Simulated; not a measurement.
# Ir8Nd4, r2SCAN: a self-consistent calculation at fixed positions

Program: an electronic-structure code (development build), plane waves with its own PAW datasets. The cell matches entry 1538594 of the Crystallography Open Database, at 1.012 times its volume per atom.

## Input

Lengths are in Å, energies in eV and positions fractional. Keys for the starting density, mixing and convergence are left out.

```yaml
crystal:
  lattice:
    - [0.0, 7.63650512, 7.63650512]
    - [3.81825256, 0.0, 3.81825256]
    - [3.81825256, 3.81825256, 0.0]
  atoms:
    - { symbol: Ir, position: [0.3125, 0.625, 0.625] }
    - { symbol: Ir, position: [0.8125, 0.625, 0.625] }
    - { symbol: Ir, position: [0.0625, 0.625, 0.625] }
    - { symbol: Ir, position: [0.5625, 0.625, 0.625] }
    - { symbol: Ir, position: [0.3125, 0.625, 0.125] }
    - { symbol: Ir, position: [0.8125, 0.625, 0.125] }
    - { symbol: Ir, position: [0.3125, 0.125, 0.625] }
    - { symbol: Ir, position: [0.8125, 0.125, 0.625] }
    - { symbol: Nd, position: [0.0, 0.0, 0.0] }
    - { symbol: Nd, position: [0.5, 0.0, 0.0] }
    - { symbol: Nd, position: [0.125, 0.25, 0.25] }
    - { symbol: Nd, position: [0.625, 0.25, 0.25] }
kpoints:
  mp_grid: { grid: [2, 4, 4], shift: [0.5, 0.0, 0.0] }
magnetization:
  spin_polarized: true
scf:
  occupations: { method: fermi_dirac }
hamiltonian:
  pseudopotentials: { kind: paw }
  xc: r2scan
basis:
  ecutwfc: 500
```

## Result

- Free energy: -124980.6662 eV per cell, -10415.0555 eV per atom (its zero depends on the PAW datasets)
- Energy extrapolated to zero smearing: -124980.5351 eV per cell
- Valence electrons: 192
- k-points at the start of the run: 16 (the crystal's symmetry wasn't imposed)
- Spin: collinear
- Total spin moment of the cell: about 12.1 μB

Electrons near each atom are the smooth valence density's integral over a sphere (radii in Å: Ir 1.40, Nd 1.40). The spheres may overlap, only waves up to 11 Å⁻¹ are summed, and the values aren't ionic charges. The spin moments are the program's own, from other spheres that don't overlap.

| Atom | Electrons | Spin moment, μB |
|---|---|---|
| Ir 1 | 16.13 | -0.12 |
| Ir 2 | 16.13 | -0.12 |
| Ir 3 | 16.13 | -0.12 |
| Ir 4 | 16.13 | -0.12 |
| Ir 5 | 16.13 | -0.13 |
| Ir 6 | 16.13 | -0.13 |
| Ir 7 | 16.13 | -0.13 |
| Ir 8 | 16.13 | -0.13 |
| Nd 9 | 11.62 | 3.13 |
| Nd 10 | 11.62 | 3.13 |
| Nd 11 | 11.62 | 3.13 |
| Nd 12 | 11.62 | 3.13 |

Long-wave Fourier components of the smooth valence density, as its integral over the cell times exp(-iG·r), in electrons:

| h k l | d, Å | Re | Im |
|---|---|---|---|
| 0 0 1 | 4.409 | -18.3 | 18.2 |
| 0 1 0 | 4.409 | -18.2 | 18.3 |
| 2 0 0 | 4.409 | -18.3 | 18.3 |
| 2 1 1 | 4.409 | -18.3 | -18.3 |
| 2 2 1 | 2.700 | 22.2 | 0.00 |
| 4 1 1 | 2.700 | 22.2 | 0.00 |
| 0 1 -1 | 2.700 | 22.2 | 0.00 |
| 2 0 -1 | 2.700 | 22.2 | 0.00 |
| 2 1 2 | 2.700 | 22.2 | 0.00 |
| 2 -1 0 | 2.700 | 22.2 | 0.00 |
| 0 1 2 | 2.303 | 29.1 | 29.1 |
| 0 2 1 | 2.303 | 29.1 | 29.1 |
| 2 0 2 | 2.303 | 29.1 | 29.1 |
| 2 1 -1 | 2.303 | 29.1 | -29.1 |

This state isn't known to be the ground state. An open f shell has many self-consistent states, and a run often ends in a higher one.
